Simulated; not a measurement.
# Te4CdAl2, a composed functional: a self-consistent calculation at fixed positions

Program: an electronic-structure code (development build), plane waves with its own PAW datasets. The cell is strained, with displaced atoms. It was generated, and needn't be a real material.

## Input

Lengths are in Å, energies in eV and positions fractional. Keys for the starting density, mixing and convergence are left out.

```yaml
crystal:
  lattice:
    - [-0.110951, 6.025752, -0.137053]
    - [6.271164, -0.110951, 0.091356]
    - [2.987322, 3.096596, -6.184968]
  atoms:
    - { symbol: Te, position: [0.417763, 0.402635, 0.676419] }
    - { symbol: Te, position: [0.591055, 0.050837, 0.278913] }
    - { symbol: Te, position: [0.874952, 0.864072, 0.770934] }
    - { symbol: Te, position: [0.17154, 0.653696, 0.212269] }
    - { symbol: Cd, position: [0.024416, 0.035647, 0.981582] }
    - { symbol: Al, position: [0.755189, 0.258356, 0.504878] }
    - { symbol: Al, position: [0.571989, 0.540247, 0.947701] }
kpoints:
  mp_grid: { grid: [2, 2, 2], shift: [0, 0, 0] }
magnetization:
  spin_polarized: false
scf:
  occupations: { method: fermi_dirac }
hamiltonian:
  pseudopotentials: { kind: paw }
  xc: { exchange: pbe, correlation: pbe, exx: { coeff: 0.168 } }
basis:
  ecutwfc: 420
```

## Result

The hybrid ran on the mesh above. Its free energy and density were then corrected to a 4×3×3 mesh, by adding the change that a PBE run showed between the two meshes.

- Free energy: -37262.3177 eV per cell, -5323.1882 eV per atom (its zero depends on the PAW datasets)
- Valence electrons: 90
- k-points at the start of the run: 8
- Spin: not polarised

Electrons near each atom are the smooth valence density's integral over a sphere (radii in Å: Te 1.40, Cd 1.40, Al 1.40). The spheres may overlap, only waves up to 11 Å⁻¹ are summed, and the values aren't ionic charges.

| Atom | Electrons |
|---|---|
| Te 1 | 14.28 |
| Te 2 | 14.07 |
| Te 3 | 14.40 |
| Te 4 | 14.14 |
| Cd 5 | 18.89 |
| Al 6 | 2.01 |
| Al 7 | 2.13 |

Long-wave Fourier components of the smooth valence density, as the integral over the cell of the density times exp(-iG·r), in electrons:

| h k l | d, Å | Re | Im |
|---|---|---|---|
| 0 0 1 | 6.155 | 14.1 | 1.68 |
| 0 1 0 | 5.650 | 18.3 | 4.14 |
| 0 1 1 | 5.521 | 21.1 | 1.63 |
| 1 0 1 | 5.504 | 17.8 | 1.83 |
| 1 0 0 | 5.314 | 8.61 | -1.95 |
| 1 -1 0 | 4.419 | 16.5 | 3.27 |
| 1 1 1 | 4.266 | 13.6 | -1.10 |
| 1 -1 1 | 3.683 | 18.2 | 45.1 |
| 1 1 2 | 3.527 | 22.4 | -43.1 |
| 1 -1 -1 | 3.503 | 6.71 | -41.2 |
| 1 1 0 | 3.487 | 17.0 | 32.0 |
| 0 1 -1 | 3.479 | 12.2 | 7.44 |
| 1 0 2 | 3.463 | 3.79 | 4.34 |
| 0 1 2 | 3.389 | 6.56 | 5.52 |

This state isn't known to be the ground state.
